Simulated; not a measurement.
# Pb4Mg4Ba2, r2SCAN: a self-consistent calculation at fixed positions

Program: an electronic-structure code (development build), plane waves with its own PAW datasets. The cell is strained, with displaced atoms. It was generated, and needn't be a real material.

## Input

Lengths are in Å, energies in eV and positions fractional. Keys for the starting density, mixing and convergence are left out.

```yaml
crystal:
  lattice:
    - [4.96243, -0.052438, 0.01548]
    - [-0.052438, 5.172081, 0.008282]
    - [0.037492, 0.020059, 11.489278]
  atoms:
    - { symbol: Pb, position: [0.040262, 0.523558, 0.876502] }
    - { symbol: Pb, position: [0.480585, 0.916951, 0.142736] }
    - { symbol: Mg, position: [0.020127, 0.947484, 0.01666] }
    - { symbol: Mg, position: [0.504962, 0.503093, 0.010238] }
    - { symbol: Mg, position: [0.963988, 0.463772, 0.626888] }
    - { symbol: Mg, position: [0.448576, 0.99168, 0.370144] }
    - { symbol: Ba, position: [0.009743, 0.510236, 0.23395] }
    - { symbol: Ba, position: [0.480826, 0.979591, 0.740835] }
    - { symbol: Pb, position: [0.964971, 0.016788, 0.502126] }
    - { symbol: Pb, position: [0.50923, 0.513167, 0.509606] }
kpoints:
  mp_grid: { grid: [4, 4, 2], shift: [0.5, 0.0, 0.5] }
magnetization:
  spin_polarized: false
scf:
  occupations: { method: fermi_dirac }
  lower_state_search: "off"
hamiltonian:
  pseudopotentials: { kind: paw }
  xc: r2scan
basis:
  ecutwfc: 500
```

## Result

- Free energy: -67321.5212 eV per cell, -6732.1521 eV per atom (its zero depends on the PAW datasets)
- Energy extrapolated to zero smearing: -67321.4738 eV per cell
- Valence electrons: 116
- k-points at the start of the run: 16
- Spin: not polarised

Electrons near each atom are the smooth valence density's integral over a sphere (radii in Å: Pb 1.40, Mg 1.40, Ba 1.40). The spheres may overlap, only waves up to 11 Å⁻¹ are summed, and the values aren't ionic charges.

| Atom | Electrons |
|---|---|
| Pb 1 | 12.23 |
| Pb 2 | 12.35 |
| Mg 3 | 8.94 |
| Mg 4 | 8.95 |
| Mg 5 | 9.02 |
| Mg 6 | 8.99 |
| Ba 7 | 7.38 |
| Ba 8 | 7.35 |
| Pb 9 | 12.17 |
| Pb 10 | 12.17 |

Long-wave Fourier components of the smooth valence density, as its integral over the cell times exp(-iG·r), in electrons:

| h k l | d, Å | Re | Im |
|---|---|---|---|
| 0 0 1 | 11.489 | -2.50 | -1.82 |
| 0 0 2 | 5.745 | 23.3 | -6.61 |
| 0 1 0 | 5.171 | -1.70 | 9.73 |
| 1 0 0 | 4.962 | -0.30 | -3.83 |
| 0 1 1 | 4.722 | 1.39 | -6.78 |
| 0 1 -1 | 4.710 | -7.88 | 24.0 |
| 1 0 1 | 4.566 | -0.64 | 8.45 |
| 1 0 -1 | 4.544 | 3.77 | -20.1 |
| 0 1 2 | 3.850 | -1.02 | -0.70 |
| 0 1 -2 | 3.837 | -4.58 | 1.65 |
| 0 0 3 | 3.830 | -7.18 | 1.06 |
| 1 0 2 | 3.767 | 7.49 | 5.95 |
| 1 0 -2 | 3.743 | -3.03 | 0.06 |
| 1 -1 0 | 3.618 | -9.28 | 2.08 |

This state isn't known to be the ground state.
